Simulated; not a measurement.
# GaHGeCa, Hartree-Fock: a self-consistent calculation at fixed positions

Program: an electronic-structure code (development build), plane waves with its own PAW datasets. The cell is strained, with displaced atoms. It was generated, and needn't be a real material.

## Input

Lengths are in Å, energies in eV and positions fractional. Keys for the starting density, mixing and convergence are left out.

```yaml
crystal:
  lattice:
    - [2.111307, 3.524308, 0.072426]
    - [-2.183251, 3.565846, 0.07454]
    - [-0.002444, 0.09811, 4.784704]
  atoms:
    - { symbol: Ga, position: [0.676178, 0.676502, 0.561124] }
    - { symbol: H, position: [0.648008, 0.651802, 0.950069] }
    - { symbol: Ge, position: [0.293935, 0.272034, 0.452016] }
    - { symbol: Ca, position: [0.968667, 0.97369, 0.962646] }
kpoints:
  mp_grid: { grid: [3, 3, 2], shift: [0, 0, 0] }
magnetization:
  spin_polarized: false
scf:
  occupations: { method: fermi_dirac, width: 0.0104 }
hamiltonian:
  pseudopotentials: { kind: paw }
  xc: hf
basis:
  ecutwfc: 420
```

## Result

The hybrid ran on the mesh above. Its free energy and density were then corrected to a 5×5×4 mesh, by adding the change that a PBE run showed between the two meshes.

- Free energy: -9816.1607 eV per cell, -2454.0402 eV per atom (its zero depends on the PAW datasets)
- Valence electrons: 38
- k-points at the start of the run: 10
- Spin: not polarised

Electrons near each atom are the smooth valence density's integral over a sphere (radii in Å: Ga 1.40, H 0.66, Ge 1.40, Ca 1.40). The spheres may overlap, only waves up to 11 Å⁻¹ are summed, and the values aren't ionic charges.

| Atom | Electrons |
|---|---|
| Ga 1 | 12.15 |
| H 2 | 0.71 |
| Ge 3 | 13.19 |
| Ca 4 | 8.28 |

Long-wave Fourier components of the smooth valence density, as its integral over the cell times exp(-iG·r), in electrons:

| h k l | d, Å | Re | Im |
|---|---|---|---|
| 0 0 1 | 4.782 | -13.4 | 2.57 |
| 0 1 0 | 3.705 | -0.24 | -0.20 |
| 1 0 0 | 3.640 | -1.81 | 0.32 |
| 1 1 0 | 3.542 | -10.1 | -2.15 |
| 0 1 1 | 2.960 | 3.52 | 3.19 |
| 1 0 1 | 2.926 | 4.74 | 3.42 |
| 1 1 1 | 2.904 | 21.5 | 5.80 |
| 0 1 -1 | 2.898 | 16.0 | 3.08 |
| 1 0 -1 | 2.868 | 17.0 | 2.58 |
| 1 1 -1 | 2.792 | 13.9 | 2.42 |
| 0 0 2 | 2.391 | 17.1 | 1.54 |
| 1 -1 0 | 2.147 | 19.3 | -0.89 |
| 1 2 0 | 2.087 | 14.8 | 7.08 |
| 2 1 0 | 2.052 | 15.3 | 6.50 |

This state isn't known to be the ground state.
